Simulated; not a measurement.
# Ba2S6Ta2, PBE: a self-consistent calculation at fixed positions

Program: an electronic-structure code (development build), plane waves with its own PAW datasets. The cell is a slab in vacuum. It was generated, and needn't be a real material.

## Input

Lengths are in Å, energies in eV and positions fractional. Keys for the starting density, mixing and convergence are left out.

```yaml
crystal:
  lattice:
    - [5.719836, 0.0, 0.0]
    - [-0.000657, -6.877432, 0.0]
    - [0.0, 0.0, 21.54665355]
  atoms:
    - { symbol: Ba, position: [0.211388, 0.197691, 0.39449282] }
    - { symbol: Ba, position: [0.755012, 0.220571, 0.58362697] }
    - { symbol: S, position: [0.771842, 0.740739, 0.60550719] }
    - { symbol: S, position: [0.266331, 0.463626, 0.53364578] }
    - { symbol: S, position: [0.757762, 0.491374, 0.44802579] }
    - { symbol: S, position: [0.252205, 0.766316, 0.39706585] }
    - { symbol: S, position: [0.726441, 0.004525, 0.43837938] }
    - { symbol: S, position: [0.251201, 0.033428, 0.55060953] }
    - { symbol: Ta, position: [0.008776, 0.74928, 0.49445896] }
    - { symbol: Ta, position: [0.505452, 0.733074, 0.49127419] }
kpoints:
  mp_grid: { grid: [3, 3, 1], shift: [0.0, 0.5, 0.0] }
magnetization:
  spin_polarized: false
scf:
  occupations: { method: fermi_dirac }
  lower_state_search: "off"
hamiltonian:
  pseudopotentials: { kind: paw }
  xc: pbe
efield:
  axis: 3
  dipole_correction: true
basis:
  ecutwfc: 420
```

## Result

- Free energy: -37188.0935 eV per cell, -3718.8093 eV per atom (its zero depends on the PAW datasets)
- Energy extrapolated to zero smearing: -37188.0657 eV per cell
- Valence electrons: 82
- k-points at the start of the run: 5
- Spin: not polarised

Electrons near each atom are the smooth valence density's integral over a sphere (radii in Å: Ba 1.40, S 1.32, Ta 1.40). The spheres may overlap, only waves up to 11 Å⁻¹ are summed, and the values aren't ionic charges.

| Atom | Electrons |
|---|---|
| Ba 1 | 7.31 |
| Ba 2 | 7.30 |
| S 3 | 5.17 |
| S 4 | 5.35 |
| S 5 | 5.44 |
| S 6 | 5.40 |
| S 7 | 5.34 |
| S 8 | 5.26 |
| Ta 9 | 11.04 |
| Ta 10 | 11.14 |

Long-wave Fourier components of the smooth valence density, as its integral over the cell times exp(-iG·r), in electrons:

| h k l | d, Å | Re | Im |
|---|---|---|---|
| 0 0 1 | 21.547 | -73.6 | -3.16 |
| 0 0 2 | 10.773 | 52.3 | 4.76 |
| 0 0 3 | 7.182 | -27.4 | -4.28 |
| 0 1 0 | 6.877 | 2.98 | 15.5 |
| 0 1 1 | 6.552 | -1.28 | -16.6 |
| 0 1 -1 | 6.552 | -2.58 | -14.6 |
| 0 1 2 | 5.797 | -2.81 | 17.1 |
| 0 1 -2 | 5.797 | 1.39 | 14.5 |
| 1 0 0 | 5.720 | 1.46 | -0.06 |
| 1 0 1 | 5.528 | -8.33 | -0.26 |
| 1 0 -1 | 5.528 | 6.33 | 0.05 |
| 0 0 4 | 5.387 | 8.06 | 2.50 |
| 1 0 2 | 5.052 | 9.62 | 0.46 |
| 1 0 -2 | 5.052 | -9.83 | 0.21 |

This state isn't known to be the ground state.
